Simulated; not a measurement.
# Ge2Li2Al2, revPBE: a self-consistent calculation at fixed positions

Program: an electronic-structure code (development build), plane waves with its own PAW datasets. The cell is strained, with displaced atoms. It was generated, and needn't be a real material.

## Input

Lengths are in Å, energies in eV and positions fractional. Keys for the starting density, mixing and convergence are left out.

```yaml
crystal:
  lattice:
    - [-2.968377, 0.002431, 2.978025]
    - [2.964726, 0.001247, 2.974374]
    - [-0.001184, 5.952997, 0.003679]
  atoms:
    - { symbol: Ge, position: [0.008426, 0.029204, 0.469018] }
    - { symbol: Ge, position: [0.510399, 0.512593, 0.010358] }
    - { symbol: Li, position: [0.985289, 0.517195, 0.754078] }
    - { symbol: Li, position: [0.493892, 0.006469, 0.266172] }
    - { symbol: Al, position: [0.990908, 0.541115, 0.272182] }
    - { symbol: Al, position: [0.494812, 0.030173, 0.75512] }
kpoints:
  mp_grid: { grid: [4, 4, 3], shift: [0.0, 0.5, 0.5] }
magnetization:
  spin_polarized: false
scf:
  occupations: { method: fermi_dirac, width: 0.0178 }
  lower_state_search: "off"
hamiltonian:
  pseudopotentials: { kind: paw }
  xc: revpbe
basis:
  ecutwfc: 420
```

## Result

- Free energy: -10089.1128 eV per cell, -1681.5188 eV per atom (its zero depends on the PAW datasets)
- Energy extrapolated to zero smearing: -10089.1128 eV per cell
- Valence electrons: 40
- k-points at the start of the run: 24
- Spin: not polarised

Electrons near each atom are the smooth valence density's integral over a sphere (radii in Å: Ge 1.40, Li 1.40, Al 1.40). The spheres may overlap, only waves up to 11 Å⁻¹ are summed, and the values aren't ionic charges.

| Atom | Electrons |
|---|---|
| Ge 1 | 13.29 |
| Ge 2 | 13.19 |
| Li 3 | 2.87 |
| Li 4 | 3.06 |
| Al 5 | 2.22 |
| Al 6 | 2.02 |

Long-wave Fourier components of the smooth valence density, as the integral over the cell of the density times exp(-iG·r), in electrons:

| h k l | d, Å | Re | Im |
|---|---|---|---|
| 0 0 1 | 5.953 | -0.16 | -3.23 |
| 1 0 0 | 4.205 | -0.01 | 0.30 |
| 0 1 0 | 4.200 | -0.11 | -0.94 |
| 1 0 1 | 3.436 | -20.9 | 2.27 |
| 0 1 1 | 3.433 | -20.9 | -1.07 |
| 1 0 -1 | 3.433 | -20.3 | 0.20 |
| 0 1 -1 | 3.431 | -20.4 | 6.45 |
| 0 0 2 | 2.977 | 14.0 | 3.08 |
| 1 1 0 | 2.976 | 14.4 | -3.48 |
| 1 -1 0 | 2.966 | 14.7 | 0.63 |
| 1 1 1 | 2.663 | -0.06 | -1.51 |
| 1 1 -1 | 2.661 | 0.96 | 3.04 |
| 1 -1 1 | 2.656 | 0.79 | -3.30 |
| 1 -1 -1 | 2.655 | -0.05 | 1.28 |

This state isn't known to be the ground state.
